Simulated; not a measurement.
# K2Sn2Sb2, PBE: a self-consistent calculation at fixed positions

Program: an electronic-structure code (development build), plane waves with its own PAW datasets. The cell matches entry 1008470 of the Crystallography Open Database, at 1.025 times its volume per atom.

## Input

Lengths are in Å, energies in eV and positions fractional. Keys for the starting density, mixing and convergence are left out.

```yaml
crystal:
  lattice:
    - [2.19325, 3.79882, 0.0]
    - [-2.19325, 3.79882, 0.0]
    - [0.0, 0.0, 13.251262]
  atoms:
    - { symbol: K, position: [0.3333, 0.3334, 0.7018] }
    - { symbol: K, position: [0.6666, 0.6667, 0.2018] }
    - { symbol: Sn, position: [0.0, 0.0, 0.0] }
    - { symbol: Sn, position: [0.0, 0.0, 0.5] }
    - { symbol: Sb, position: [0.3333, 0.3334, 0.3923] }
    - { symbol: Sb, position: [0.6666, 0.6667, 0.8923] }
kpoints:
  mp_grid: { grid: [5, 5, 2], shift: [0.0, 0.0, 0.0] }
magnetization:
  spin_polarized: false
scf:
  occupations: { method: fermi_dirac, width: 0.0246 }
  lower_state_search: "off"
hamiltonian:
  pseudopotentials: { kind: paw }
  xc: pbe
basis:
  ecutwfc: 420
```

## Result

- Free energy: -28094.9787 eV per cell, -4682.4965 eV per atom (its zero depends on the PAW datasets)
- Energy extrapolated to zero smearing: -28094.9787 eV per cell
- Valence electrons: 76
- k-points at the start of the run: 18
- Spin: not polarised

Electrons near each atom are the smooth valence density's integral over a sphere (radii in Å: K 1.40, Sn 1.40, Sb 1.40). The spheres may overlap, only waves up to 11 Å⁻¹ are summed, and the values aren't ionic charges.

| Atom | Electrons |
|---|---|
| K 1 | 7.83 |
| K 2 | 7.83 |
| Sn 3 | 12.21 |
| Sn 4 | 12.21 |
| Sb 5 | 13.14 |
| Sb 6 | 13.14 |

Long-wave Fourier components of the smooth valence density, as its integral over the cell times exp(-iG·r), in electrons:

| h k l | d, Å | Re | Im |
|---|---|---|---|
| 0 0 2 | 6.626 | 17.7 | 17.2 |
| 0 1 0 | 3.799 | 2.92 | 0.01 |
| 1 0 0 | 3.799 | 2.92 | -0.01 |
| 1 1 0 | 3.799 | 2.93 | 0.00 |
| 0 1 1 | 3.652 | -1.52 | 17.0 |
| 0 1 -1 | 3.652 | 1.53 | 17.0 |
| 1 0 1 | 3.652 | -1.53 | 17.0 |
| 1 0 -1 | 3.652 | 1.52 | 17.0 |
| 1 1 1 | 3.652 | 1.52 | -17.0 |
| 1 1 -1 | 3.652 | -1.52 | -17.0 |
| 0 0 4 | 3.313 | 3.99 | 18.0 |
| 0 1 2 | 3.296 | 20.0 | -6.38 |
| 0 1 -2 | 3.296 | 20.0 | 6.38 |
| 1 0 2 | 3.296 | 20.0 | -6.38 |

This state isn't known to be the ground state.
